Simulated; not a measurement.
# Ti6Hg2, r2SCAN: a self-consistent calculation at fixed positions

Program: an electronic-structure code (development build), plane waves with its own PAW datasets. The cell is strained, with displaced atoms. It was generated, and needn't be a real material.

## Input

Lengths are in Å, energies in eV and positions fractional. Keys for the starting density, mixing and convergence are left out.

```yaml
crystal:
  lattice:
    - [5.335457, 0.008877, 0.007091]
    - [0.008877, 5.277807, -0.008249]
    - [0.007091, -0.008249, 5.24085]
  atoms:
    - { symbol: Ti, position: [0.227401, 0.007984, 0.492988] }
    - { symbol: Ti, position: [0.497709, 0.727084, 0.995638] }
    - { symbol: Ti, position: [0.755441, 0.987808, 0.47478] }
    - { symbol: Ti, position: [0.488023, 0.252705, 0.004978] }
    - { symbol: Ti, position: [0.001378, 0.495203, 0.760176] }
    - { symbol: Ti, position: [0.004778, 0.49874, 0.257657] }
    - { symbol: Hg, position: [0.010739, 0.997227, 0.004378] }
    - { symbol: Hg, position: [0.520487, 0.527754, 0.500039] }
kpoints:
  mp_grid: { grid: [4, 4, 4], shift: [0.0, 0.0, 0.5] }
magnetization:
  spin_polarized: false
scf:
  occupations: { method: fermi_dirac }
  lower_state_search: "off"
hamiltonian:
  pseudopotentials: { kind: paw }
  xc: r2scan
basis:
  ecutwfc: 500
```

## Result

- Free energy: -42682.5457 eV per cell, -5335.3182 eV per atom (its zero depends on the PAW datasets)
- Energy extrapolated to zero smearing: -42682.4149 eV per cell
- Valence electrons: 112
- k-points at the start of the run: 32
- Spin: not polarised

Electrons near each atom are the smooth valence density's integral over a sphere (radii in Å: Ti 1.40, Hg 1.40). The spheres may overlap, only waves up to 11 Å⁻¹ are summed, and the values aren't ionic charges.

| Atom | Electrons |
|---|---|
| Ti 1 | 10.79 |
| Ti 2 | 10.82 |
| Ti 3 | 10.81 |
| Ti 4 | 10.78 |
| Ti 5 | 10.79 |
| Ti 6 | 10.82 |
| Hg 7 | 18.88 |
| Hg 8 | 18.88 |

Long-wave Fourier components of the smooth valence density, as its integral over the cell times exp(-iG·r), in electrons:

| h k l | d, Å | Re | Im |
|---|---|---|---|
| 1 0 0 | 5.335 | 1.90 | -0.16 |
| 0 1 0 | 5.278 | -1.40 | 3.03 |
| 0 0 1 | 5.241 | 0.28 | -2.54 |
| 1 1 0 | 3.759 | 12.8 | -4.99 |
| 1 -1 0 | 3.746 | 16.6 | 0.16 |
| 1 0 1 | 3.744 | 11.4 | -4.09 |
| 1 0 -1 | 3.734 | 9.94 | -3.13 |
| 0 1 -1 | 3.725 | 10.8 | -0.46 |
| 0 1 1 | 3.713 | 10.3 | -4.73 |
| 1 1 -1 | 3.055 | -0.77 | 3.54 |
| 1 1 1 | 3.054 | 2.38 | 3.02 |
| 1 -1 1 | 3.053 | -0.37 | -2.19 |
| 1 -1 -1 | 3.042 | -1.10 | -1.16 |
| 2 0 0 | 2.668 | 35.6 | -5.05 |

This state isn't known to be the ground state.
